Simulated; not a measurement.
# O3CoNd, PBE: a self-consistent calculation at fixed positions

Program: an electronic-structure code (development build), plane waves with its own PAW datasets. The cell is a slab in vacuum. It was generated, and needn't be a real material.

## Input

Lengths are in Å, energies in eV and positions fractional. Keys for the starting density, mixing and convergence are left out.

```yaml
crystal:
  lattice:
    - [3.992109, 0.0, 0.0]
    - [0.11346, -3.776647, 0.0]
    - [0.0, 0.0, 15.3122]
  atoms:
    - { symbol: O, position: [0.517876, 0.490215, 0.066061] }
    - { symbol: O, position: [0.519395, 0.990012, 0.195129] }
    - { symbol: O, position: [0.987186, 0.497534, 0.188942] }
    - { symbol: Co, position: [0.472416, 0.47531, 0.192705] }
    - { symbol: Nd, position: [0.008243, 0.998157, 0.059669] }
kpoints:
  mp_grid: { grid: [5, 5, 1], shift: [0.5, 0.5, 0.0] }
magnetization:
  spin_polarized: false
scf:
  occupations: { method: fermi_dirac }
  lower_state_search: "off"
hamiltonian:
  pseudopotentials: { kind: paw }
  xc: pbe
basis:
  ecutwfc: 420
```

## Result

- Free energy: -14156.8749 eV per cell, -2831.3750 eV per atom (its zero depends on the PAW datasets)
- Energy extrapolated to zero smearing: -14156.4625 eV per cell
- Valence electrons: 49
- k-points at the start of the run: 13
- Spin: not polarised

Electrons near each atom are the smooth valence density's integral over a sphere (radii in Å: O 0.95, Co 1.39, Nd 1.40). The spheres may overlap, only waves up to 11 Å⁻¹ are summed, and the values aren't ionic charges.

| Atom | Electrons |
|---|---|
| O 1 | 5.53 |
| O 2 | 5.55 |
| O 3 | 5.52 |
| Co 4 | 17.15 |
| Nd 5 | 11.34 |

Long-wave Fourier components of the smooth valence density, as its integral over the cell times exp(-iG·r), in electrons:

| h k l | d, Å | Re | Im |
|---|---|---|---|
| 0 0 1 | 15.312 | 28.0 | -34.2 |
| 0 0 2 | 7.656 | -8.01 | -30.9 |
| 0 0 3 | 5.104 | -16.7 | -2.52 |
| 1 0 0 | 3.990 | -10.1 | -1.22 |
| 1 0 1 | 3.861 | -2.65 | 11.2 |
| 1 0 -1 | 3.861 | -0.28 | -11.9 |
| 0 0 4 | 3.828 | 3.09 | 10.0 |
| 0 1 0 | 3.777 | -10.3 | -2.09 |
| 0 1 1 | 3.667 | -3.87 | 10.5 |
| 0 1 -1 | 3.667 | -0.24 | -12.3 |
| 1 0 2 | 3.538 | 11.6 | 7.65 |
| 1 0 -2 | 3.538 | 13.1 | -5.54 |
| 0 1 2 | 3.387 | 10.2 | 8.45 |
| 0 1 -2 | 3.387 | 12.9 | -6.06 |

This state isn't known to be the ground state.
